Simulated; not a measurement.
# Sb7As2Mg2, a composed functional: a self-consistent calculation at fixed positions

Program: an electronic-structure code (development build), plane waves with its own PAW datasets. The cell is a known structure type with other elements put in, at an estimated volume. It was generated, and needn't be a real material.

## Input

Lengths are in Å, energies in eV and positions fractional. Keys for the starting density, mixing and convergence are left out.

```yaml
crystal:
  lattice:
    - [4.178566, 5.399006, 0.0]
    - [4.178566, -5.399006, 0.0]
    - [1.449691, 0.0, -5.866721]
  atoms:
    - { symbol: Sb, position: [0.395, 0.065, 0.292] }
    - { symbol: Sb, position: [0.935, 0.605, 0.708] }
    - { symbol: Sb, position: [0.605, 0.935, 0.708] }
    - { symbol: Sb, position: [0.065, 0.395, 0.292] }
    - { symbol: As, position: [0.23, 0.23, 0.108] }
    - { symbol: As, position: [0.77, 0.77, 0.892] }
    - { symbol: Sb, position: [0.406, 0.406, 0.761] }
    - { symbol: Sb, position: [0.594, 0.594, 0.239] }
    - { symbol: Sb, position: [0.0, 0.0, 0.0] }
    - { symbol: Mg, position: [0.303, 0.697, 0.5] }
    - { symbol: Mg, position: [0.697, 0.303, 0.5] }
kpoints:
  mp_grid: { grid: [3, 3, 3], shift: [0.0, 0.0, 0.0] }
magnetization:
  spin_polarized: false
scf:
  occupations: { method: fermi_dirac, width: 0.0587 }
  lower_state_search: "off"
hamiltonian:
  pseudopotentials: { kind: paw }
  xc: { exchange: slater, correlation: pbe }
basis:
  ecutwfc: 420
```

## Result

- Free energy: -57180.0549 eV per cell, -5198.1868 eV per atom (its zero depends on the PAW datasets)
- Energy extrapolated to zero smearing: -57180.0200 eV per cell
- Valence electrons: 155
- k-points at the start of the run: 10
- Spin: not polarised

Electrons near each atom are the smooth valence density's integral over a sphere (radii in Å: Sb 1.40, As 1.40, Mg 1.40). The spheres may overlap, only waves up to 11 Å⁻¹ are summed, and the values aren't ionic charges.

| Atom | Electrons |
|---|---|
| Sb 1 | 13.56 |
| Sb 2 | 13.56 |
| Sb 3 | 13.56 |
| Sb 4 | 13.56 |
| As 5 | 15.73 |
| As 6 | 15.73 |
| Sb 7 | 13.38 |
| Sb 8 | 13.38 |
| Sb 9 | 13.67 |
| Mg 10 | 9.46 |
| Mg 11 | 9.46 |

Long-wave Fourier components of the smooth valence density, as its integral over the cell times exp(-iG·r), in electrons:

| h k l | d, Å | Re | Im |
|---|---|---|---|
| 1 0 0 | 6.486 | -7.83 | 0.00 |
| 0 1 0 | 6.486 | -7.83 | 0.00 |
| 0 0 1 | 5.867 | 4.06 | 0.00 |
| 1 -1 0 | 5.399 | 25.4 | 0.00 |
| 0 1 1 | 4.837 | -7.89 | 0.00 |
| 1 0 1 | 4.837 | -7.89 | 0.00 |
| 1 1 0 | 4.057 | -29.8 | 0.00 |
| 0 1 -1 | 3.987 | 39.8 | 0.00 |
| 1 0 -1 | 3.987 | 39.8 | 0.00 |
| 1 -1 1 | 3.973 | 48.2 | 0.00 |
| 1 -1 -1 | 3.973 | 48.2 | 0.00 |
| 1 1 1 | 3.789 | -44.1 | 0.00 |
| 2 -1 0 | 3.290 | 4.02 | 0.00 |
| 1 -2 0 | 3.290 | 4.02 | 0.00 |

This state isn't known to be the ground state.
